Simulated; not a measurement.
# K2Sn2Cr2, a composed functional: a self-consistent calculation at fixed positions

Program: an electronic-structure code (development build), plane waves with its own PAW datasets. The cell is a known structure type with other elements put in, then strained and with its atoms displaced. It was generated, and needn't be a real material.

## Input

Lengths are in Å, energies in eV and positions fractional. Keys for the starting density, mixing and convergence are left out.

```yaml
crystal:
  lattice:
    - [3.881459, 0.008011, 0.021069]
    - [-1.933792, 3.343542, -0.029238]
    - [0.065827, -0.067476, 12.06192]
  atoms:
    - { symbol: K, position: [0.321673, 0.672425, 0.005069] }
    - { symbol: K, position: [0.703862, 0.304409, 0.497997] }
    - { symbol: Sn, position: [0.964937, 0.981606, 0.282942] }
    - { symbol: Sn, position: [0.053639, 0.031053, 0.788165] }
    - { symbol: Cr, position: [0.32044, 0.64524, 0.661929] }
    - { symbol: Cr, position: [0.600228, 0.332616, 0.166774] }
kpoints:
  mp_grid: { grid: [5, 5, 2], shift: [0.5, 0.5, 0.5] }
magnetization:
  spin_polarized: false
scf:
  occupations: { method: fermi_dirac, width: 0.0147 }
  lower_state_search: "off"
hamiltonian:
  pseudopotentials: { kind: paw }
  xc:
    exchange: { pbe: { weight: 1.0, kappa: 0.701, mu: 0.2468 } }
    correlation: pbesol
basis:
  ecutwfc: 420
```

## Result

- Free energy: -21970.0097 eV per cell, -3661.6683 eV per atom (its zero depends on the PAW datasets)
- Energy extrapolated to zero smearing: -21970.0016 eV per cell
- Valence electrons: 74
- k-points at the start of the run: 25
- Spin: not polarised

Electrons near each atom are the smooth valence density's integral over a sphere (radii in Å: K 1.40, Sn 1.40, Cr 1.40). The spheres may overlap, only waves up to 11 Å⁻¹ are summed, and the values aren't ionic charges.

| Atom | Electrons |
|---|---|
| K 1 | 7.97 |
| K 2 | 7.97 |
| Sn 3 | 12.39 |
| Sn 4 | 12.33 |
| Cr 5 | 13.11 |
| Cr 6 | 13.19 |

Long-wave Fourier components of the smooth valence density, as its integral over the cell times exp(-iG·r), in electrons:

| h k l | d, Å | Re | Im |
|---|---|---|---|
| 0 0 1 | 12.061 | 0.07 | -0.69 |
| 0 0 2 | 6.030 | -18.7 | -11.9 |
| 0 0 3 | 4.020 | -0.84 | 0.83 |
| 1 0 0 | 3.364 | 0.84 | -3.89 |
| 1 -1 0 | 3.352 | 4.44 | -0.20 |
| 0 1 0 | 3.347 | 2.13 | -1.81 |
| 1 0 1 | 3.244 | 14.9 | -0.48 |
| 1 -1 1 | 3.242 | -10.6 | -5.21 |
| 1 0 -1 | 3.237 | -19.5 | -6.66 |
| 0 1 -1 | 3.235 | 11.6 | 1.89 |
| 1 -1 -1 | 3.217 | 17.0 | 0.41 |
| 0 1 1 | 3.216 | -11.0 | -0.04 |
| 0 0 4 | 3.015 | 9.98 | 2.71 |
| 1 -1 2 | 2.949 | -18.9 | 13.8 |

This state isn't known to be the ground state.
